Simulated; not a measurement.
# ZnLa, r2SCAN: a self-consistent calculation at fixed positions

Program: an electronic-structure code (development build), plane waves with its own PAW datasets. The cell is a known structure type with other elements put in, then strained and with its atoms displaced. It was generated, and needn't be a real material.

## Input

Lengths are in Å, energies in eV and positions fractional. Keys for the starting density, mixing and convergence are left out.

```yaml
crystal:
  lattice:
    - [0.036516, 2.987159, 2.965408]
    - [2.999854, 0.106926, 2.894997]
    - [3.076379, 2.993274, 0.030401]
  atoms:
    - { symbol: Zn, position: [0.041805, 0.006966, 0.916411] }
    - { symbol: La, position: [0.521434, 0.503397, 0.542116] }
kpoints:
  mp_grid: { grid: [5, 5, 5], shift: [0.0, 0.5, 0.5] }
magnetization:
  spin_polarized: false
scf:
  occupations: { method: fermi_dirac }
  lower_state_search: "off"
hamiltonian:
  pseudopotentials: { kind: paw }
  xc: r2scan
basis:
  ecutwfc: 500
```

## Result

- Free energy: -9589.6685 eV per cell, -4794.8343 eV per atom (its zero depends on the PAW datasets)
- Energy extrapolated to zero smearing: -9589.6154 eV per cell
- Valence electrons: 23
- k-points at the start of the run: 63
- Spin: not polarised

Electrons near each atom are the smooth valence density's integral over a sphere (radii in Å: Zn 1.40, La 1.40). The spheres may overlap, only waves up to 11 Å⁻¹ are summed, and the values aren't ionic charges.

| Atom | Electrons |
|---|---|
| Zn 1 | 11.50 |
| La 2 | 8.31 |

Long-wave Fourier components of the smooth valence density, as its integral over the cell times exp(-iG·r), in electrons:

| h k l | d, Å | Re | Im |
|---|---|---|---|
| 1 1 1 | 3.480 | 4.35 | 4.06 |
| 0 0 1 | 3.430 | 3.11 | 5.88 |
| 1 0 0 | 3.425 | 3.92 | -1.70 |
| 0 1 0 | 3.316 | 4.27 | -0.29 |
| 0 1 1 | 3.018 | 11.3 | 2.89 |
| 1 0 1 | 2.934 | 11.5 | 0.78 |
| 1 1 0 | 2.913 | 11.6 | -3.08 |
| 1 1 2 | 2.145 | 6.33 | 3.33 |
| 1 0 -1 | 2.111 | 6.40 | -4.44 |
| 2 1 1 | 2.104 | 8.04 | -1.20 |
| 1 2 1 | 2.081 | 7.94 | 0.42 |
| 1 -1 0 | 2.064 | 7.98 | -1.60 |
| 0 1 -1 | 2.032 | 6.89 | -3.08 |
| 0 1 2 | 1.830 | 2.32 | 5.45 |

This state isn't known to be the ground state.
